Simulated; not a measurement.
# Mn2, PBE with spin-orbit coupling: a self-consistent calculation at fixed positions

Program: an electronic-structure code (development build), plane waves with its own PAW datasets. The cell is a known structure type with other elements put in, at an estimated volume. It was generated, and needn't be a real material.

## Input

Lengths are in Å, energies in eV and positions fractional. Keys for the starting density, mixing and convergence are left out.

```yaml
crystal:
  lattice:
    - [2.93918997, 0.0, 0.0]
    - [0.0, 2.93918997, 0.0]
    - [0.0, 0.0, 2.93918997]
  atoms:
    - { symbol: Mn, position: [0.0, 0.0, 0.0], spin: 3.65, spin_axis: [0.0, 0.0, 1.0] }
    - { symbol: Mn, position: [0.5, 0.5, 0.5], spin: 3.65, spin_axis: [0.91347, 0.0, -0.4069] }
kpoints:
  mp_grid: { grid: [6, 6, 6], shift: [0.0, 0.0, 0.0] }
magnetization:
  noncollinear: true
  spin_orbit: true
scf:
  occupations: { method: fermi_dirac }
hamiltonian:
  pseudopotentials: { kind: paw_fr }
  xc: pbe
basis:
  ecutwfc: 420
```

## Result

The moments were held by a constraint that the input above leaves out: spin_locking {"lock_directions": true}.

- Free energy: -7797.6481 eV per cell, -3898.8241 eV per atom (its zero depends on the PAW datasets)
- Energy extrapolated to zero smearing: -7797.5804 eV per cell
- Valence electrons: 30
- k-points at the start of the run: 80
- Spin: spinor wavefunctions
- Total spin moment of the cell: about (2.1, 0.0, 1.4) μB

Electrons near each atom are the smooth valence density's integral over a sphere (radii in Å: Mn 1.40). The spheres may overlap, only waves up to 11 Å⁻¹ are summed, and the values aren't ionic charges. The spin moments are the program's own, under a smooth weight round each atom that overlaps its neighbours', so an atom can show some of a neighbour's spin and they needn't add up to the total.

| Atom | Electrons | Spin moment (x, y, z), μB |
|---|---|---|
| Mn 1 | 14.72 | 0.03, 0.00, 2.17 |
| Mn 2 | 14.72 | 2.00, 0.00, -0.85 |

Long-wave Fourier components of the smooth valence density, as its integral over the cell times exp(-iG·r), in electrons:

| h k l | d, Å | Re | Im |
|---|---|---|---|
| 0 1 1 | 2.078 | 15.5 | 0.00 |
| 0 1 -1 | 2.078 | 15.5 | 0.00 |
| 1 0 1 | 2.078 | 15.5 | 0.00 |
| 1 0 -1 | 2.078 | 15.5 | 0.00 |
| 1 1 0 | 2.078 | 15.5 | 0.00 |
| 1 -1 0 | 2.078 | 15.5 | 0.00 |
| 0 0 2 | 1.470 | 10.1 | 0.00 |
| 0 2 0 | 1.470 | 10.1 | 0.00 |
| 2 0 0 | 1.470 | 10.1 | 0.00 |
| 1 1 2 | 1.200 | 6.81 | 0.00 |
| 1 1 -2 | 1.200 | 6.81 | 0.00 |
| 1 2 1 | 1.200 | 6.81 | 0.00 |
| 1 2 -1 | 1.200 | 6.81 | 0.00 |
| 1 -2 1 | 1.200 | 6.81 | 0.00 |
